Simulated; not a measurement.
# Pb4Rh2, PBE: a self-consistent calculation at fixed positions

Program: an electronic-structure code (development build), plane waves with its own PAW datasets. The cell is a known structure type with other elements put in, then strained and with its atoms displaced. It was generated, and needn't be a real material.

## Input

Lengths are in Å, energies in eV and positions fractional. Keys for the starting density, mixing and convergence are left out.

```yaml
crystal:
  lattice:
    - [-3.191593, 3.189535, 2.812734]
    - [3.399685, -3.292055, 3.177449]
    - [3.306237, 3.406699, -2.933111]
  atoms:
    - { symbol: Pb, position: [0.621028, 0.158381, 0.796685] }
    - { symbol: Pb, position: [0.126972, 0.344626, 0.509451] }
    - { symbol: Pb, position: [0.374784, 0.853604, 0.209929] }
    - { symbol: Pb, position: [0.816712, 0.650029, 0.468518] }
    - { symbol: Rh, position: [0.250785, 0.237905, 0.989363] }
    - { symbol: Rh, position: [0.77158, 0.746545, 0.014506] }
kpoints:
  mp_grid: { grid: [4, 4, 4], shift: [0.5, 0.5, 0.0] }
magnetization:
  spin_polarized: false
scf:
  occupations: { method: fermi_dirac }
  lower_state_search: "off"
hamiltonian:
  pseudopotentials: { kind: paw }
  xc: pbe
basis:
  ecutwfc: 420
```

## Result

- Free energy: -60430.8645 eV per cell, -10071.8108 eV per atom (its zero depends on the PAW datasets)
- Energy extrapolated to zero smearing: -60430.8025 eV per cell
- Valence electrons: 90
- k-points at the start of the run: 32
- Spin: not polarised

Electrons near each atom are the smooth valence density's integral over a sphere (radii in Å: Pb 1.40, Rh 1.40). The spheres may overlap, only waves up to 11 Å⁻¹ are summed, and the values aren't ionic charges.

| Atom | Electrons |
|---|---|
| Pb 1 | 12.14 |
| Pb 2 | 12.07 |
| Pb 3 | 12.12 |
| Pb 4 | 12.13 |
| Rh 5 | 16.21 |
| Rh 6 | 16.20 |

Long-wave Fourier components of the smooth valence density, as its integral over the cell times exp(-iG·r), in electrons:

| h k l | d, Å | Re | Im |
|---|---|---|---|
| 0 0 1 | 4.782 | 12.8 | -1.91 |
| 0 1 0 | 4.625 | 0.79 | -0.61 |
| 1 -1 0 | 4.612 | 14.4 | -3.17 |
| 0 1 -1 | 4.511 | -4.90 | -0.37 |
| 1 0 0 | 4.347 | -1.49 | 1.67 |
| 1 0 -1 | 4.305 | -3.96 | -1.08 |
| 1 -1 -1 | 3.345 | 12.1 | -3.37 |
| 1 -1 1 | 3.295 | 13.8 | -4.83 |
| 1 1 -1 | 2.988 | 8.04 | 1.99 |
| 0 1 1 | 2.755 | 24.0 | 0.11 |
| 1 -2 0 | 2.726 | -18.7 | -2.31 |
| 1 -2 1 | 2.688 | 21.1 | 3.76 |
| 0 1 -2 | 2.682 | -19.2 | 0.31 |
| 1 0 1 | 2.679 | -14.3 | -1.60 |

This state isn't known to be the ground state.
